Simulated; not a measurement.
# Pd2S2, PBE +U: a self-consistent calculation at fixed positions

Program: an electronic-structure code (development build), plane waves with its own PAW datasets. The cell is a known structure type with other elements put in, at an estimated volume. It was generated, and needn't be a real material.

## Input

Lengths are in Å, energies in eV and positions fractional. Keys for the starting density, mixing and convergence are left out.

```yaml
crystal:
  lattice:
    - [5.41772153, 2.70886077, 2.70886077]
    - [2.70886077, 5.41772153, 2.70886077]
    - [2.70886077, 2.70886077, 5.41772153]
  atoms:
    - { symbol: Pd, position: [0.0, 0.0, 0.0], spin: 2.0 }
    - { symbol: Pd, position: [0.5, 0.5, 0.5], spin: -2.0 }
    - { symbol: S, position: [0.25, 0.25, 0.25] }
    - { symbol: S, position: [0.75, 0.75, 0.75] }
kpoints:
  mp_grid: { grid: [6, 6, 6], shift: [0.5, 0.5, 0.5] }
magnetization:
  spin_polarized: true
scf:
  occupations: { method: fermi_dirac, width: 0.0221 }
hamiltonian:
  pseudopotentials: { kind: paw }
  xc: pbe
  hubbard:
    projectors: all-electron-ortho-atomic
    sites: [{ species: Pd, l: d, u_eff: 2.44 }]
basis:
  ecutwfc: 420
```

## Result

- Free energy: -15747.8648 eV per cell, -3936.9662 eV per atom (its zero depends on the PAW datasets)
- Energy extrapolated to zero smearing: -15747.8638 eV per cell
- Valence electrons: 48
- k-points at the start of the run: 28
- Spin: collinear, with every site's spin moment under 0.01 μB

Electrons near each atom are the smooth valence density's integral over a sphere (radii in Å: Pd 1.40, S 1.32). The spheres may overlap, only waves up to 11 Å⁻¹ are summed, and the values aren't ionic charges.

| Atom | Electrons |
|---|---|
| Pd 1 | 17.00 |
| Pd 2 | 17.00 |
| S 3 | 5.06 |
| S 4 | 5.06 |

Long-wave Fourier components of the smooth valence density, as its integral over the cell times exp(-iG·r), in electrons:

| h k l | d, Å | Re | Im |
|---|---|---|---|
| 2 2 2 | 3.128 | 18.6 | 0.00 |
| 0 1 1 | 3.128 | 18.6 | 0.00 |
| 1 0 1 | 3.128 | 18.6 | 0.00 |
| 1 1 0 | 3.128 | 18.6 | 0.00 |
| 1 1 2 | 2.709 | 25.4 | 0.00 |
| 1 2 1 | 2.709 | 25.4 | 0.00 |
| 2 1 1 | 2.709 | 25.4 | 0.00 |
| 3 3 2 | 1.915 | 15.2 | 0.00 |
| 2 3 3 | 1.915 | 15.2 | 0.00 |
| 3 2 3 | 1.915 | 15.2 | 0.00 |
| 0 1 -1 | 1.915 | 15.2 | 0.00 |
| 1 0 -1 | 1.915 | 15.2 | 0.00 |
| 1 -1 0 | 1.915 | 15.2 | 0.00 |
| 3 3 4 | 1.633 | 10.0 | 0.00 |

This state isn't known to be the ground state.
